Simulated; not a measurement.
# Ni4La4Sn4, r2SCAN +U: a self-consistent calculation at fixed positions

Program: an electronic-structure code (development build), plane waves with its own PAW datasets. The cell is a known structure type with other elements put in, at an estimated volume. It was generated, and needn't be a real material.

## Input

Lengths are in Å, energies in eV and positions fractional. Keys for the starting density, mixing and convergence are left out.

```yaml
crystal:
  lattice:
    - [7.307347, 0.0, 0.0]
    - [0.0, 4.505105, 0.0]
    - [0.0, 0.0, 7.781202]
  atoms:
    - { symbol: Ni, position: [0.7073, 0.25, 0.5897] }
    - { symbol: Ni, position: [0.7927, 0.75, 0.0897] }
    - { symbol: Ni, position: [0.2073, 0.25, 0.9103] }
    - { symbol: Ni, position: [0.2927, 0.75, 0.4103] }
    - { symbol: La, position: [0.4948, 0.25, 0.1921] }
    - { symbol: La, position: [0.0052, 0.75, 0.6921] }
    - { symbol: La, position: [0.9948, 0.25, 0.3079] }
    - { symbol: La, position: [0.5052, 0.75, 0.8079] }
    - { symbol: Sn, position: [0.8219, 0.25, 0.9212] }
    - { symbol: Sn, position: [0.6781, 0.75, 0.4212] }
    - { symbol: Sn, position: [0.3219, 0.25, 0.5788] }
    - { symbol: Sn, position: [0.1781, 0.75, 0.0788] }
kpoints:
  mp_grid: { grid: [3, 4, 3], shift: [0.0, 0.0, 0.0] }
magnetization:
  spin_polarized: false
scf:
  occupations: { method: fermi_dirac }
  lower_state_search: "off"
hamiltonian:
  pseudopotentials: { kind: paw }
  xc: r2scan
  hubbard:
    projectors: all-electron-ortho-atomic
    sites: [{ species: La, l: d, u_eff: 6.74 }]
basis:
  ecutwfc: 500
```

## Result

- Free energy: -72579.4310 eV per cell, -6048.2859 eV per atom (its zero depends on the PAW datasets)
- Energy extrapolated to zero smearing: -72579.3149 eV per cell
- Valence electrons: 172
- k-points at the start of the run: 12
- Spin: not polarised

Electrons near each atom are the smooth valence density's integral over a sphere (radii in Å: Ni 1.38, La 1.40, Sn 1.40). The spheres may overlap, only waves up to 11 Å⁻¹ are summed, and the values aren't ionic charges.

| Atom | Electrons |
|---|---|
| Ni 1 | 17.71 |
| Ni 2 | 17.71 |
| Ni 3 | 17.71 |
| Ni 4 | 17.71 |
| La 5 | 8.18 |
| La 6 | 8.18 |
| La 7 | 8.18 |
| La 8 | 8.18 |
| Sn 9 | 12.63 |
| Sn 10 | 12.63 |
| Sn 11 | 12.63 |
| Sn 12 | 12.63 |

Eigenvalues of the Hubbard occupation matrices (for one spin):

- La 5 5d: 0.10 0.15 0.17 0.23 0.24
- La 6 5d: 0.10 0.15 0.17 0.23 0.24
- La 7 5d: 0.10 0.15 0.17 0.23 0.24
- La 8 5d: 0.10 0.15 0.17 0.23 0.24

Long-wave Fourier components of the smooth valence density, as its integral over the cell times exp(-iG·r), in electrons:

| h k l | d, Å | Re | Im |
|---|---|---|---|
| 1 0 1 | 5.327 | 21.9 | 0.00 |
| 1 0 -1 | 5.327 | 21.9 | 0.00 |
| 0 1 1 | 3.899 | 30.3 | 0.00 |
| 0 1 -1 | 3.899 | -30.3 | 0.00 |
| 0 0 2 | 3.891 | 30.9 | 0.00 |
| 2 0 0 | 3.654 | -54.2 | 0.00 |
| 1 1 1 | 3.440 | -18.6 | 0.00 |
| 1 1 -1 | 3.440 | -18.6 | 0.00 |
| 1 -1 1 | 3.440 | 18.6 | 0.00 |
| 1 -1 -1 | 3.440 | 18.6 | 0.00 |
| 1 0 2 | 3.434 | 22.7 | 0.00 |
| 1 0 -2 | 3.434 | -22.7 | 0.00 |
| 2 0 1 | 3.307 | 3.36 | 0.00 |
| 2 0 -1 | 3.307 | -3.36 | 0.00 |

This state isn't known to be the ground state.
